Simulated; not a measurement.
# O10P2Na2Ge2, PBE: a self-consistent calculation at fixed positions

Program: an electronic-structure code (development build), plane waves with its own PAW datasets. The cell is a known structure type with other elements put in, then strained and with its atoms displaced. It was generated, and needn't be a real material.

## Input

Lengths are in Å, energies in eV and positions fractional. Keys for the starting density, mixing and convergence are left out.

```yaml
crystal:
  lattice:
    - [3.015726, 4.208405, -0.021051]
    - [3.154055, -4.31295, 0.021094]
    - [2.764519, -0.015743, -6.473998]
  atoms:
    - { symbol: O, position: [0.09926, 0.934617, 0.235591] }
    - { symbol: O, position: [0.921064, 0.072242, 0.754278] }
    - { symbol: O, position: [0.641242, 0.770579, 0.573404] }
    - { symbol: O, position: [0.253635, 0.37054, 0.928343] }
    - { symbol: O, position: [0.381397, 0.251534, 0.430119] }
    - { symbol: O, position: [0.765253, 0.640601, 0.066181] }
    - { symbol: P, position: [0.985339, 0.001922, 0.984225] }
    - { symbol: P, position: [0.990218, 0.990395, 0.511843] }
    - { symbol: Na, position: [0.328151, 0.671335, 0.238401] }
    - { symbol: Na, position: [0.687403, 0.32383, 0.74235] }
    - { symbol: Ge, position: [0.296434, 0.722598, 0.752924] }
    - { symbol: Ge, position: [0.68016, 0.2886, 0.268578] }
    - { symbol: O, position: [0.317163, 0.894811, 0.891561] }
    - { symbol: O, position: [0.105001, 0.701156, 0.600587] }
    - { symbol: O, position: [0.703315, 0.101429, 0.116014] }
    - { symbol: O, position: [0.91947, 0.304493, 0.381016] }
kpoints:
  mp_grid: { grid: [4, 4, 3], shift: [0.5, 0.5, 0.5] }
magnetization:
  spin_polarized: false
scf:
  occupations: { method: fermi_dirac }
  lower_state_search: "off"
hamiltonian:
  pseudopotentials: { kind: paw }
  xc: pbe
basis:
  ecutwfc: 420
```

## Result

- Free energy: -18744.8685 eV per cell, -1171.5543 eV per atom (its zero depends on the PAW datasets)
- Energy extrapolated to zero smearing: -18744.8683 eV per cell
- Valence electrons: 116
- k-points at the start of the run: 24
- Spin: not polarised

Electrons near each atom are the smooth valence density's integral over a sphere (radii in Å: O 0.95, P 1.39, Na 1.40, Ge 1.40). The spheres may overlap, only waves up to 11 Å⁻¹ are summed, and the values aren't ionic charges.

| Atom | Electrons |
|---|---|
| O 1 | 5.60 |
| O 2 | 5.82 |
| O 3 | 5.81 |
| O 4 | 5.66 |
| O 5 | 5.86 |
| O 6 | 5.73 |
| P 7 | 6.19 |
| P 8 | 6.11 |
| Na 9 | 8.61 |
| Na 10 | 8.59 |
| Ge 11 | 16.10 |
| Ge 12 | 16.02 |
| O 13 | 6.04 |
| O 14 | 5.90 |
| O 15 | 5.91 |
| O 16 | 5.91 |

Long-wave Fourier components of the smooth valence density, as its integral over the cell times exp(-iG·r), in electrons:

| h k l | d, Å | Re | Im |
|---|---|---|---|
| 0 0 1 | 6.474 | -0.28 | 0.22 |
| 0 1 0 | 4.797 | 2.46 | 0.36 |
| 0 1 1 | 4.649 | -13.1 | 3.83 |
| 1 0 0 | 4.648 | -1.69 | -0.43 |
| 1 0 1 | 4.545 | 10.9 | -0.19 |
| 1 -1 0 | 4.259 | -18.9 | -0.44 |
| 1 -1 1 | 3.574 | -5.56 | 0.53 |
| 1 -1 -1 | 3.542 | 7.59 | 2.61 |
| 0 1 -1 | 3.364 | 16.4 | 0.98 |
| 1 0 -1 | 3.299 | -12.6 | -3.30 |
| 0 0 2 | 3.237 | -23.9 | 0.74 |
| 0 1 2 | 3.214 | 20.3 | -0.08 |
| 1 0 2 | 3.191 | 18.6 | -0.85 |
| 1 1 1 | 3.080 | 2.28 | -0.82 |

This state isn't known to be the ground state.
